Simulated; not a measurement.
# Zn4Co4As4, a composed functional +U: a self-consistent calculation at fixed positions

Program: an electronic-structure code (development build), plane waves with its own PAW datasets. The cell is a known structure type with other elements put in, then strained and with its atoms displaced. It was generated, and needn't be a real material.

## Input

Lengths are in Å, energies in eV and positions fractional. Keys for the starting density, mixing and convergence are left out.

```yaml
crystal:
  lattice:
    - [6.399727, 0.035027, 0.024324]
    - [0.020837, 3.75564, 0.010275]
    - [0.027792, 0.019734, 7.397533]
  atoms:
    - { symbol: Zn, position: [0.013942, 0.288656, 0.686357] }
    - { symbol: Zn, position: [0.45777, 0.802884, 0.157332] }
    - { symbol: Zn, position: [0.572994, 0.268403, 0.857145] }
    - { symbol: Zn, position: [0.981453, 0.796757, 0.329315] }
    - { symbol: Co, position: [0.123594, 0.261627, 0.036785] }
    - { symbol: Co, position: [0.30594, 0.723217, 0.572498] }
    - { symbol: Co, position: [0.605573, 0.220917, 0.436948] }
    - { symbol: Co, position: [0.90558, 0.75447, 0.929622] }
    - { symbol: As, position: [0.257171, 0.241243, 0.386314] }
    - { symbol: As, position: [0.228474, 0.832701, 0.900536] }
    - { symbol: As, position: [0.802993, 0.296552, 0.15345] }
    - { symbol: As, position: [0.728508, 0.684737, 0.607883] }
kpoints:
  mp_grid: { grid: [3, 5, 3], shift: [0.5, 0.5, 0.0] }
magnetization:
  spin_polarized: false
scf:
  occupations: { method: cold, width: 0.248 }
  lower_state_search: "off"
hamiltonian:
  pseudopotentials: { kind: paw }
  xc: { exchange: { pbe: 0.8, b88: 0.2 }, correlation: lda }
  hubbard:
    projectors: all-electron-ortho-atomic
    sites: [{ species: Co, l: d, u_eff: 6.84 }]
basis:
  ecutwfc: 420
```

## Result

- Free energy: -53601.9591 eV per cell, -4466.8299 eV per atom (its zero depends on the PAW datasets)
- Energy extrapolated to zero smearing: -53601.9506 eV per cell
- Valence electrons: 176
- k-points at the start of the run: 23
- Spin: not polarised

Electrons near each atom are the smooth valence density's integral over a sphere (radii in Å: Zn 1.40, Co 1.39, As 1.40). The spheres may overlap, only waves up to 11 Å⁻¹ are summed, and the values aren't ionic charges.

| Atom | Electrons |
|---|---|
| Zn 1 | 11.38 |
| Zn 2 | 11.21 |
| Zn 3 | 11.15 |
| Zn 4 | 11.34 |
| Co 5 | 17.50 |
| Co 6 | 16.73 |
| Co 7 | 16.90 |
| Co 8 | 17.03 |
| As 9 | 14.48 |
| As 10 | 14.95 |
| As 11 | 14.44 |
| As 12 | 14.37 |

Eigenvalues of the Hubbard occupation matrices (for one spin):

- Co 5 3d: 0.51 0.85 0.90 0.93 0.96
- Co 6 3d: 0.22 0.93 0.95 0.95 0.97
- Co 7 3d: 0.27 0.91 0.93 0.95 0.98
- Co 8 3d: 0.28 0.90 0.94 0.95 0.98

Long-wave Fourier components of the smooth valence density, as its integral over the cell times exp(-iG·r), in electrons:

| h k l | d, Å | Re | Im |
|---|---|---|---|
| 0 0 1 | 7.397 | 2.21 | 0.28 |
| 1 0 0 | 6.399 | 11.7 | -5.79 |
| 1 0 1 | 4.858 | 23.7 | 2.61 |
| 1 0 -1 | 4.822 | 22.0 | -4.64 |
| 0 1 0 | 3.755 | 0.44 | -2.53 |
| 0 0 2 | 3.699 | 25.9 | 5.42 |
| 0 1 1 | 3.356 | -12.3 | -6.58 |
| 0 1 -1 | 3.341 | 22.7 | 6.37 |
| 1 1 0 | 3.255 | 3.64 | -5.17 |
| 1 -1 0 | 3.224 | -9.13 | -13.1 |
| 1 0 2 | 3.213 | 5.70 | -10.9 |
| 2 0 0 | 3.200 | -10.8 | -5.53 |
| 1 0 -2 | 3.192 | -8.76 | -12.1 |
| 1 1 1 | 2.988 | -1.09 | -7.61 |

This state isn't known to be the ground state.
